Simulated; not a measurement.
# CdY, a composed functional: a self-consistent calculation at fixed positions

Program: an electronic-structure code (development build), plane waves with its own PAW datasets. The cell is a known structure type with other elements put in, at an estimated volume, with no exact symmetry. It was generated, and needn't be a real material.

## Input

Lengths are in Å, energies in eV and positions fractional. Keys for the starting density, mixing and convergence are left out.

```yaml
crystal:
  lattice:
    - [3.7691829, 0.02490311, -0.0221557]
    - [0.02490311, 3.78541899, -0.00120339]
    - [-0.0221557, -0.00120339, 3.77766946]
  atoms:
    - { symbol: Cd, position: [0.06633, 0.027193, 3.3e-05] }
    - { symbol: "Y", position: [0.471583, 0.526286, 0.480509] }
kpoints:
  mp_grid: { grid: [5, 5, 5], shift: [0.5, 0.5, 0.0] }
magnetization:
  spin_polarized: false
scf:
  occupations: { method: fermi_dirac }
  lower_state_search: "off"
hamiltonian:
  pseudopotentials: { kind: paw }
  xc: { exchange: { rpw86: 0.55, slater: 0.45 }, correlation: pbesol }
basis:
  ecutwfc: 420
```

## Result

- Free energy: -12015.1042 eV per cell, -6007.5521 eV per atom (its zero depends on the PAW datasets)
- Energy extrapolated to zero smearing: -12015.0719 eV per cell
- Valence electrons: 31
- k-points at the start of the run: 63
- Spin: not polarised

Electrons near each atom are the smooth valence density's integral over a sphere (radii in Å: Cd 1.40, Y 1.40). The spheres may overlap, only waves up to 11 Å⁻¹ are summed, and the values aren't ionic charges.

| Atom | Electrons |
|---|---|
| Cd 1 | 18.84 |
| Y 2 | 8.81 |

Long-wave Fourier components of the smooth valence density, as the integral over the cell of the density times exp(-iG·r), in electrons:

| h k l | d, Å | Re | Im |
|---|---|---|---|
| 0 1 0 | 3.785 | 8.72 | -1.54 |
| 0 0 1 | 3.777 | 8.91 | -0.81 |
| 1 0 0 | 3.769 | 7.64 | -7.42 |
| 1 1 0 | 2.688 | 14.8 | -6.80 |
| 1 0 -1 | 2.684 | 15.8 | -4.75 |
| 0 1 -1 | 2.675 | 16.5 | -3.36 |
| 0 1 1 | 2.673 | 16.6 | -2.29 |
| 1 -1 0 | 2.653 | 16.1 | -1.49 |
| 1 0 1 | 2.652 | 15.4 | -3.65 |
| 1 1 -1 | 2.200 | 5.05 | -5.28 |
| 1 1 1 | 2.181 | 5.02 | -6.07 |
| 1 -1 -1 | 2.179 | 6.47 | -3.21 |
| 1 -1 1 | 2.163 | 6.70 | -3.96 |
| 0 2 0 | 1.893 | 10.5 | -3.69 |

This state isn't known to be the ground state.
